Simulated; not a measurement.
# GaP, PBE: a self-consistent calculation at fixed positions

Program: an electronic-structure code (development build), plane waves with its own PAW datasets. The cell is a known structure type with other elements put in, then strained and with its atoms displaced. It was generated, and needn't be a real material.

## Input

Lengths are in Å, energies in eV and positions fractional. Keys for the starting density, mixing and convergence are left out.

```yaml
crystal:
  lattice:
    - [-0.232598, 2.834472, 2.758874]
    - [2.763303, -0.066806, 2.593081]
    - [2.701933, 2.607309, -0.005436]
  atoms:
    - { symbol: Ga, position: [0.002709, 0.934113, 0.089591] }
    - { symbol: P, position: [0.23005, 0.358083, 0.134831] }
kpoints:
  mp_grid: { grid: [5, 6, 6], shift: [0.5, 0.0, 0.0] }
magnetization:
  spin_polarized: false
scf:
  occupations: { method: fermi_dirac, width: 0.0861 }
  lower_state_search: "off"
hamiltonian:
  pseudopotentials: { kind: paw }
  xc: pbe
basis:
  ecutwfc: 420
```

## Result

- Free energy: -4537.3757 eV per cell, -2268.6879 eV per atom (its zero depends on the PAW datasets)
- Energy extrapolated to zero smearing: -4537.3713 eV per cell
- Valence electrons: 18
- k-points at the start of the run: 92
- Spin: not polarised

Electrons near each atom are the smooth valence density's integral over a sphere (radii in Å: Ga 1.40, P 1.39). The spheres may overlap, only waves up to 11 Å⁻¹ are summed, and the values aren't ionic charges.

| Atom | Electrons |
|---|---|
| Ga 1 | 12.47 |
| P 2 | 4.95 |

Long-wave Fourier components of the smooth valence density, as its integral over the cell times exp(-iG·r), in electrons:

| h k l | d, Å | Re | Im |
|---|---|---|---|
| 1 0 0 | 3.422 | 9.95 | -2.50 |
| 0 1 0 | 3.156 | 7.15 | 2.12 |
| 0 0 1 | 3.072 | 8.96 | -6.29 |
| 1 1 1 | 3.070 | 8.70 | 0.42 |
| 0 1 1 | 2.833 | 7.06 | -1.32 |
| 1 0 1 | 2.740 | 6.26 | -5.82 |
| 1 1 0 | 2.672 | 6.66 | 3.98 |
| 1 -1 0 | 2.078 | 6.70 | -2.71 |
| 1 0 -1 | 2.002 | 6.27 | 3.46 |
| 2 1 1 | 1.967 | 7.01 | -1.19 |
| 1 2 1 | 1.891 | 6.35 | 1.55 |
| 1 1 2 | 1.876 | 5.04 | -4.31 |
| 0 1 -1 | 1.863 | 3.67 | 5.36 |
| 1 -1 -1 | 1.785 | 6.25 | 0.84 |

This state isn't known to be the ground state.
